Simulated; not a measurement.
# PdS4Mo2, PBE: a self-consistent calculation at fixed positions

Program: an electronic-structure code (development build), plane waves with its own PAW datasets. The cell is a known structure type with other elements put in, at an estimated volume. It was generated, and needn't be a real material.

## Input

Lengths are in Å, energies in eV and positions fractional. Keys for the starting density, mixing and convergence are left out.

```yaml
crystal:
  lattice:
    - [0.0, 3.311139, 0.0]
    - [3.733171, -1.65557, 5.215898]
    - [2.880519, 0.0, -5.215898]
  atoms:
    - { symbol: Pd, position: [0.0, 0.0, 0.0] }
    - { symbol: S, position: [0.3622, 0.7244, 0.0228] }
    - { symbol: S, position: [0.6378, 0.2756, 0.9772] }
    - { symbol: S, position: [0.1045, 0.209, 0.4411] }
    - { symbol: S, position: [0.8955, 0.791, 0.5589] }
    - { symbol: Mo, position: [0.2569, 0.5138, 0.3095] }
    - { symbol: Mo, position: [0.7431, 0.4862, 0.6905] }
kpoints:
  mp_grid: { grid: [6, 3, 4], shift: [0.5, 0.5, 0.5] }
magnetization:
  spin_polarized: false
scf:
  occupations: { method: fermi_dirac }
  lower_state_search: "off"
hamiltonian:
  pseudopotentials: { kind: paw }
  xc: pbe
basis:
  ecutwfc: 420
```

## Result

- Free energy: -20497.2400 eV per cell, -2928.1771 eV per atom (its zero depends on the PAW datasets)
- Energy extrapolated to zero smearing: -20497.1893 eV per cell
- Valence electrons: 70
- k-points at the start of the run: 36
- Spin: not polarised

Electrons near each atom are the smooth valence density's integral over a sphere (radii in Å: Pd 1.40, S 1.32, Mo 1.40). The spheres may overlap, only waves up to 11 Å⁻¹ are summed, and the values aren't ionic charges.

| Atom | Electrons |
|---|---|
| Pd 1 | 17.55 |
| S 2 | 5.49 |
| S 3 | 5.49 |
| S 4 | 5.60 |
| S 5 | 5.60 |
| Mo 6 | 12.81 |
| Mo 7 | 12.81 |

Long-wave Fourier components of the smooth valence density, as its integral over the cell times exp(-iG·r), in electrons:

| h k l | d, Å | Re | Im |
|---|---|---|---|
| 0 1 0 | 5.790 | -6.55 | 0.00 |
| 0 0 1 | 5.378 | 7.66 | 0.00 |
| 0 1 -1 | 5.216 | 20.0 | 0.00 |
| 0 1 1 | 3.296 | 16.3 | 0.00 |
| 0 2 -1 | 3.184 | 9.35 | 0.00 |
| 1 0 0 | 3.183 | 12.2 | 0.00 |
| 1 -1 0 | 3.183 | 12.2 | 0.00 |
| 0 1 -2 | 2.977 | 18.9 | 0.00 |
| 0 2 0 | 2.895 | 17.0 | 0.00 |
| 1 0 -1 | 2.894 | 20.2 | 0.00 |
| 1 -1 1 | 2.894 | 20.2 | 0.00 |
| 0 0 2 | 2.689 | 7.92 | 0.00 |
| 0 2 -2 | 2.608 | -7.60 | 0.00 |
| 1 0 1 | 2.608 | -8.37 | 0.00 |

This state isn't known to be the ground state.
